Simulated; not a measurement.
# Ca2Pd4O8, r2SCAN: a self-consistent calculation at fixed positions

Program: an electronic-structure code (development build), plane waves with its own PAW datasets. The cell is a known structure type with other elements put in, then strained and with its atoms displaced. It was generated, and needn't be a real material.

## Input

Lengths are in Å, energies in eV and positions fractional. Keys for the starting density, mixing and convergence are left out.

```yaml
crystal:
  lattice:
    - [0.019932, 5.914365, -0.00776]
    - [5.965174, 0.019932, 0.010893]
    - [2.983416, 2.973657, -4.99857]
  atoms:
    - { symbol: Ca, position: [0.354305, 0.124965, 0.755384] }
    - { symbol: Ca, position: [0.617453, 0.877313, 0.232828] }
    - { symbol: Pd, position: [0.489257, 0.494122, 0.01] }
    - { symbol: Pd, position: [0.004788, 0.495796, 0.493728] }
    - { symbol: Pd, position: [0.991177, 0.474611, 0.026001] }
    - { symbol: Pd, position: [0.97616, 0.990317, 0.501787] }
    - { symbol: O, position: [0.374209, 0.483837, 0.341615] }
    - { symbol: O, position: [0.991795, 0.272286, 0.837887] }
    - { symbol: O, position: [0.79642, 0.180317, 0.333606] }
    - { symbol: O, position: [0.694978, 0.865716, 0.850595] }
    - { symbol: O, position: [0.641508, 0.530505, 0.618352] }
    - { symbol: O, position: [0.025762, 0.732489, 0.125773] }
    - { symbol: O, position: [0.224221, 0.832832, 0.646966] }
    - { symbol: O, position: [0.347891, 0.134375, 0.126785] }
kpoints:
  mp_grid: { grid: [4, 4, 4], shift: [0.0, 0.0, 0.5] }
magnetization:
  spin_polarized: false
scf:
  occupations: { method: fermi_dirac }
  lower_state_search: "off"
hamiltonian:
  pseudopotentials: { kind: paw }
  xc: r2scan
total_charge: 1
basis:
  ecutwfc: 500
```

## Result

- Free energy: -36140.4591 eV per cell, -2581.4614 eV per atom (its zero depends on the PAW datasets)
- Energy extrapolated to zero smearing: -36140.2237 eV per cell
- Valence electrons: 139
- k-points at the start of the run: 32
- Spin: not polarised

Electrons near each atom are the smooth valence density's integral over a sphere (radii in Å: Ca 1.40, Pd 1.40, O 0.95). The spheres may overlap, only waves up to 11 Å⁻¹ are summed, and the values aren't ionic charges.

| Atom | Electrons |
|---|---|
| Ca 1 | 8.49 |
| Ca 2 | 8.48 |
| Pd 3 | 17.44 |
| Pd 4 | 17.50 |
| Pd 5 | 17.72 |
| Pd 6 | 17.60 |
| O 7 | 5.66 |
| O 8 | 5.62 |
| O 9 | 5.77 |
| O 10 | 5.64 |
| O 11 | 5.56 |
| O 12 | 5.59 |
| O 13 | 5.54 |
| O 14 | 5.60 |

Long-wave Fourier components of the smooth valence density, as its integral over the cell times exp(-iG·r), in electrons:

| h k l | d, Å | Re | Im |
|---|---|---|---|
| 0 1 0 | 5.131 | -18.8 | -2.17 |
| 0 1 1 | 5.115 | -17.4 | 1.89 |
| 1 0 1 | 5.096 | -18.3 | -1.63 |
| 1 0 0 | 5.085 | 20.4 | 0.88 |
| 0 0 1 | 5.000 | 1.63 | -3.66 |
| 1 1 1 | 4.214 | -0.85 | -1.16 |
| 1 -1 0 | 4.186 | 1.92 | 3.64 |
| 1 1 0 | 3.223 | -7.02 | 0.02 |
| 1 1 2 | 3.221 | 5.88 | 4.28 |
| 1 -1 1 | 3.217 | 8.20 | 3.21 |
| 1 -1 -1 | 3.203 | -7.64 | -4.00 |
| 0 2 1 | 2.982 | -9.72 | -1.35 |
| 2 0 1 | 2.957 | 10.2 | -5.90 |
| 0 1 -1 | 2.914 | -17.0 | -6.59 |

This state isn't known to be the ground state.
